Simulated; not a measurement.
# Te4K4Na4, PBE: a self-consistent calculation at fixed positions

Program: an electronic-structure code (development build), plane waves with its own PAW datasets. The cell is strained, with displaced atoms. It was generated, and needn't be a real material.

## Input

Lengths are in Å, energies in eV and positions fractional. Keys for the starting density, mixing and convergence are left out.

```yaml
crystal:
  lattice:
    - [8.522028, -0.084114, -0.045395]
    - [-0.050679, 5.038291, 0.028002]
    - [-0.049358, 0.050534, 9.201766]
  atoms:
    - { symbol: Te, position: [0.310606, 0.280945, 0.888749] }
    - { symbol: Te, position: [0.205586, 0.726296, 0.406714] }
    - { symbol: Te, position: [0.816301, 0.188789, 0.591315] }
    - { symbol: Te, position: [0.759024, 0.691384, 0.116691] }
    - { symbol: K, position: [0.033874, 0.240471, 0.197865] }
    - { symbol: K, position: [0.491245, 0.779863, 0.680064] }
    - { symbol: K, position: [0.501541, 0.211752, 0.277642] }
    - { symbol: K, position: [0.906261, 0.767609, 0.792579] }
    - { symbol: Na, position: [0.160328, 0.227964, 0.571026] }
    - { symbol: Na, position: [0.371505, 0.712732, 0.061944] }
    - { symbol: Na, position: [0.667479, 0.252078, 0.940348] }
    - { symbol: Na, position: [0.831321, 0.803499, 0.457831] }
kpoints:
  mp_grid: { grid: [2, 4, 2], shift: [0.0, 0.0, 0.0] }
magnetization:
  spin_polarized: false
scf:
  occupations: { method: fermi_dirac }
  lower_state_search: "off"
hamiltonian:
  pseudopotentials: { kind: paw }
  xc: pbe
basis:
  ecutwfc: 420
```

## Result

- Free energy: -40026.0440 eV per cell, -3335.5037 eV per atom (its zero depends on the PAW datasets)
- Energy extrapolated to zero smearing: -40026.0440 eV per cell
- Valence electrons: 136
- k-points at the start of the run: 12
- Spin: not polarised

Electrons near each atom are the smooth valence density's integral over a sphere (radii in Å: Te 1.40, K 1.40, Na 1.40). The spheres may overlap, only waves up to 11 Å⁻¹ are summed, and the values aren't ionic charges.

| Atom | Electrons |
|---|---|
| Te 1 | 14.18 |
| Te 2 | 14.18 |
| Te 3 | 14.33 |
| Te 4 | 14.20 |
| K 5 | 7.84 |
| K 6 | 7.84 |
| K 7 | 7.83 |
| K 8 | 7.91 |
| Na 9 | 8.34 |
| Na 10 | 8.31 |
| Na 11 | 8.31 |
| Na 12 | 8.59 |

Long-wave Fourier components of the smooth valence density, as the integral over the cell of the density times exp(-iG·r), in electrons:

| h k l | d, Å | Re | Im |
|---|---|---|---|
| 0 0 1 | 9.201 | -2.68 | 0.26 |
| 1 0 0 | 8.520 | 2.57 | 4.19 |
| 1 0 -1 | 6.285 | -18.0 | 4.02 |
| 1 0 1 | 6.219 | -21.4 | 0.34 |
| 0 1 0 | 5.037 | 1.56 | -0.37 |
| 0 0 2 | 4.601 | 14.4 | -5.82 |
| 0 1 1 | 4.439 | 1.56 | 1.71 |
| 0 1 -1 | 4.398 | -27.7 | -8.96 |
| 1 -1 0 | 4.374 | 8.99 | 5.52 |
| 1 1 0 | 4.299 | -2.44 | 7.44 |
| 2 0 0 | 4.260 | -29.5 | 16.9 |
| 1 0 -2 | 4.066 | -21.6 | 5.07 |
| 1 0 2 | 4.030 | 26.1 | -4.80 |
| 1 -1 -1 | 3.974 | 19.5 | -16.0 |

This state isn't known to be the ground state.
